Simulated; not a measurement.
# Cu2Se2Fe2O2, r2SCAN: a self-consistent calculation at fixed positions

Program: an electronic-structure code (development build), plane waves with its own PAW datasets. The cell is a known structure type with other elements put in, at an estimated volume. It was generated, and needn't be a real material.

## Input

Lengths are in Å, energies in eV and positions fractional. Keys for the starting density, mixing and convergence are left out.

```yaml
crystal:
  lattice:
    - [3.987994, 0.0, 0.0]
    - [0.0, 3.987994, 0.0]
    - [0.0, 0.0, 9.020698]
  atoms:
    - { symbol: Cu, position: [0.75, 0.25, 0.5] }
    - { symbol: Cu, position: [0.25, 0.75, 0.5] }
    - { symbol: Se, position: [0.25, 0.25, 0.3442] }
    - { symbol: Se, position: [0.75, 0.75, 0.6558] }
    - { symbol: Fe, position: [0.25, 0.75, 0.0] }
    - { symbol: Fe, position: [0.75, 0.25, 0.0] }
    - { symbol: O, position: [0.25, 0.25, 0.9256] }
    - { symbol: O, position: [0.75, 0.75, 0.0744] }
kpoints:
  mp_grid: { grid: [5, 5, 2], shift: [0.0, 0.0, 0.0] }
magnetization:
  spin_polarized: false
scf:
  occupations: { method: gaussian, width: 0.1315 }
  lower_state_search: "off"
hamiltonian:
  pseudopotentials: { kind: paw }
  xc: r2scan
basis:
  ecutwfc: 500
```

## Result

- Free energy: -34321.4291 eV per cell, -4290.1786 eV per atom (its zero depends on the PAW datasets)
- Energy extrapolated to zero smearing: -34321.3631 eV per cell
- Valence electrons: 114
- k-points at the start of the run: 12
- Spin: not polarised

Electrons near each atom are the smooth valence density's integral over a sphere (radii in Å: Cu 1.40, Se 1.40, Fe 1.40, O 0.95). The spheres may overlap, only waves up to 11 Å⁻¹ are summed, and the values aren't ionic charges.

| Atom | Electrons |
|---|---|
| Cu 1 | 18.56 |
| Cu 2 | 18.56 |
| Se 3 | 15.02 |
| Se 4 | 15.02 |
| Fe 5 | 15.42 |
| Fe 6 | 15.42 |
| O 7 | 5.55 |
| O 8 | 5.55 |

Long-wave Fourier components of the smooth valence density, as its integral over the cell times exp(-iG·r), in electrons:

| h k l | d, Å | Re | Im |
|---|---|---|---|
| 0 0 1 | 9.021 | -12.8 | 0.00 |
| 0 0 2 | 4.510 | 56.3 | 0.00 |
| 0 1 1 | 3.647 | -15.6 | 0.00 |
| 0 1 -1 | 3.647 | 15.6 | 0.00 |
| 1 0 1 | 3.647 | -15.6 | 0.00 |
| 1 0 -1 | 3.647 | 15.6 | 0.00 |
| 0 0 3 | 3.007 | 16.3 | 0.00 |
| 0 1 2 | 2.988 | 27.2 | 0.00 |
| 0 1 -2 | 2.988 | -27.2 | 0.00 |
| 1 0 2 | 2.988 | 27.2 | 0.00 |
| 1 0 -2 | 2.988 | -27.2 | 0.00 |
| 1 1 0 | 2.820 | 20.8 | 0.00 |
| 1 -1 0 | 2.820 | -20.8 | 0.00 |
| 1 1 1 | 2.692 | -2.33 | 0.00 |

This state isn't known to be the ground state.
